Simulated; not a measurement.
# O8As2Cl2Sn4, PBE: a self-consistent calculation at fixed positions

Program: an electronic-structure code (development build), plane waves with its own PAW datasets. The cell is a known structure type with other elements put in, then strained and with its atoms displaced. It was generated, and needn't be a real material.

## Input

Lengths are in Å, energies in eV and positions fractional. Keys for the starting density, mixing and convergence are left out.

```yaml
crystal:
  lattice:
    - [-13.637204, 0.103621, 0.057711]
    - [-0.020233, -0.012425, 4.759325]
    - [-0.043353, 4.395581, 2.368295]
  atoms:
    - { symbol: O, position: [0.842777, 0.293591, 0.588289] }
    - { symbol: O, position: [0.158817, 0.91276, 0.399918] }
    - { symbol: O, position: [0.660365, 0.296634, 0.616738] }
    - { symbol: O, position: [0.339924, 0.873668, 0.406808] }
    - { symbol: O, position: [0.752881, 0.947385, 0.082802] }
    - { symbol: O, position: [0.250608, 0.007942, 0.928375] }
    - { symbol: As, position: [0.75987, 0.055941, 0.712891] }
    - { symbol: As, position: [0.243779, 0.76705, 0.26276] }
    - { symbol: Cl, position: [0.003689, 0.531204, 0.981343] }
    - { symbol: Cl, position: [0.502752, 0.470573, 0.020581] }
    - { symbol: O, position: [0.76691, 0.747972, 0.661235] }
    - { symbol: O, position: [0.249338, 0.416696, 0.329902] }
    - { symbol: Sn, position: [0.889313, 0.799281, 0.399322] }
    - { symbol: Sn, position: [0.115812, 0.182726, 0.624771] }
    - { symbol: Sn, position: [0.61219, 0.864461, 0.331211] }
    - { symbol: Sn, position: [0.389047, 0.17158, 0.629366] }
kpoints:
  mp_grid: { grid: [2, 4, 4], shift: [0.5, 0.0, 0.5] }
magnetization:
  spin_polarized: false
scf:
  occupations: { method: fermi_dirac, width: 0.0185 }
  lower_state_search: "off"
hamiltonian:
  pseudopotentials: { kind: paw }
  xc: pbe
basis:
  ecutwfc: 420
```

## Result

- Free energy: -40501.7416 eV per cell, -2531.3588 eV per atom (its zero depends on the PAW datasets)
- Energy extrapolated to zero smearing: -40501.7416 eV per cell
- Valence electrons: 148
- k-points at the start of the run: 16
- Spin: not polarised

Electrons near each atom are the smooth valence density's integral over a sphere (radii in Å: O 0.95, As 1.40, Cl 1.28, Sn 1.40). The spheres may overlap, only waves up to 11 Å⁻¹ are summed, and the values aren't ionic charges.

| Atom | Electrons |
|---|---|
| O 1 | 6.04 |
| O 2 | 5.86 |
| O 3 | 5.73 |
| O 4 | 5.77 |
| O 5 | 5.85 |
| O 6 | 6.06 |
| As 7 | 18.15 |
| As 8 | 18.49 |
| Cl 9 | 6.17 |
| Cl 10 | 6.17 |
| O 11 | 5.92 |
| O 12 | 5.99 |
| Sn 13 | 12.17 |
| Sn 14 | 12.08 |
| Sn 15 | 11.93 |
| Sn 16 | 11.95 |

Long-wave Fourier components of the smooth valence density, as its integral over the cell times exp(-iG·r), in electrons:

| h k l | d, Å | Re | Im |
|---|---|---|---|
| 1 0 0 | 13.636 | 2.18 | -0.36 |
| 2 0 0 | 6.818 | -38.8 | 1.44 |
| 3 0 0 | 4.545 | -5.96 | 0.82 |
| 0 0 1 | 4.401 | -34.5 | -0.87 |
| 1 0 1 | 4.207 | -21.6 | 2.05 |
| 0 1 0 | 4.196 | 31.8 | 7.01 |
| 0 1 1 | 4.177 | 27.0 | 8.88 |
| 1 0 -1 | 4.170 | 15.0 | -4.28 |
| 1 1 1 | 4.011 | 7.34 | -3.20 |
| 1 1 0 | 4.011 | -4.71 | 8.28 |
| 1 -1 0 | 4.010 | 0.92 | 1.26 |
| 1 -1 -1 | 3.978 | -8.38 | -5.48 |
| 2 0 1 | 3.724 | 5.91 | -3.88 |
| 2 0 -1 | 3.672 | 16.3 | -4.56 |

This state isn't known to be the ground state.
